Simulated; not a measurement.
# NiAg3N, PBE +U with spin-orbit coupling: a self-consistent calculation at fixed positions

Program: an electronic-structure code (development build), plane waves with its own PAW datasets. The cell is a known structure type with other elements put in, at an estimated volume. It was generated, and needn't be a real material.

## Input

Lengths are in Å, energies in eV and positions fractional. Keys for the starting density, mixing and convergence are left out.

```yaml
crystal:
  lattice:
    - [4.295574, 0.0, 0.0]
    - [0.0, 4.295574, 0.0]
    - [0.0, 0.0, 4.295574]
  atoms:
    - { symbol: Ni, position: [0.0, 0.0, 0.0], spin: 2, spin_axis: [0.93434, 0.34007, 0.10662] }
    - { symbol: Ag, position: [0.0, 0.5, 0.5] }
    - { symbol: Ag, position: [0.5, 0.0, 0.5] }
    - { symbol: Ag, position: [0.5, 0.5, 0.0] }
    - { symbol: "N", position: [0.5, 0.5, 0.5] }
kpoints:
  mp_grid: { grid: [4, 4, 4], shift: [0.5, 0.5, 0.5] }
magnetization:
  noncollinear: true
  spin_orbit: true
scf:
  occupations: { method: fermi_dirac, width: 0.0128 }
hamiltonian:
  pseudopotentials: { kind: paw_fr }
  xc: pbe
  hubbard:
    projectors: all-electron-ortho-atomic
    sites: [{ species: Ni, l: d, u_eff: 6.18 }]
basis:
  ecutwfc: 420
```

## Result

- Free energy: -28997.4594 eV per cell, -5799.4919 eV per atom (its zero depends on the PAW datasets)
- Energy extrapolated to zero smearing: -28997.4594 eV per cell
- Valence electrons: 80
- k-points at the start of the run: 32
- Spin: spinor wavefunctions, with every site's spin moment under 0.01 μB

Electrons near each atom are the smooth valence density's integral over a sphere (radii in Å: Ni 1.38, Ag 1.40, N 1.02). The spheres may overlap, only waves up to 11 Å⁻¹ are summed, and the values aren't ionic charges.

| Atom | Electrons |
|---|---|
| Ni 1 | 17.08 |
| Ag 2 | 18.16 |
| Ag 3 | 18.16 |
| Ag 4 | 18.16 |
| N 5 | 4.81 |

Eigenvalues of the Hubbard occupation matrices (spin and orbital together):

- Ni 1 3d: 0.01 0.98 0.98 0.98 0.98 0.98 0.98 0.99 0.99 0.99

Long-wave Fourier components of the smooth valence density, as its integral over the cell times exp(-iG·r), in electrons:

| h k l | d, Å | Re | Im |
|---|---|---|---|
| 0 0 1 | 4.296 | -3.90 | 0.00 |
| 0 1 0 | 4.296 | -3.90 | 0.00 |
| 1 0 0 | 4.296 | -3.90 | 0.00 |
| 0 1 1 | 3.037 | 4.31 | 0.00 |
| 0 1 -1 | 3.037 | 4.33 | 0.00 |
| 1 0 1 | 3.037 | 4.31 | 0.00 |
| 1 0 -1 | 3.037 | 4.33 | 0.00 |
| 1 1 0 | 3.037 | 4.33 | 0.00 |
| 1 -1 0 | 3.037 | 4.31 | 0.00 |
| 1 1 1 | 2.480 | 41.7 | 0.00 |
| 1 1 -1 | 2.480 | 41.7 | 0.00 |
| 1 -1 1 | 2.480 | 41.7 | 0.00 |
| 1 -1 -1 | 2.480 | 41.7 | 0.00 |
| 0 0 2 | 2.148 | 40.9 | 0.00 |

This state isn't known to be the ground state.
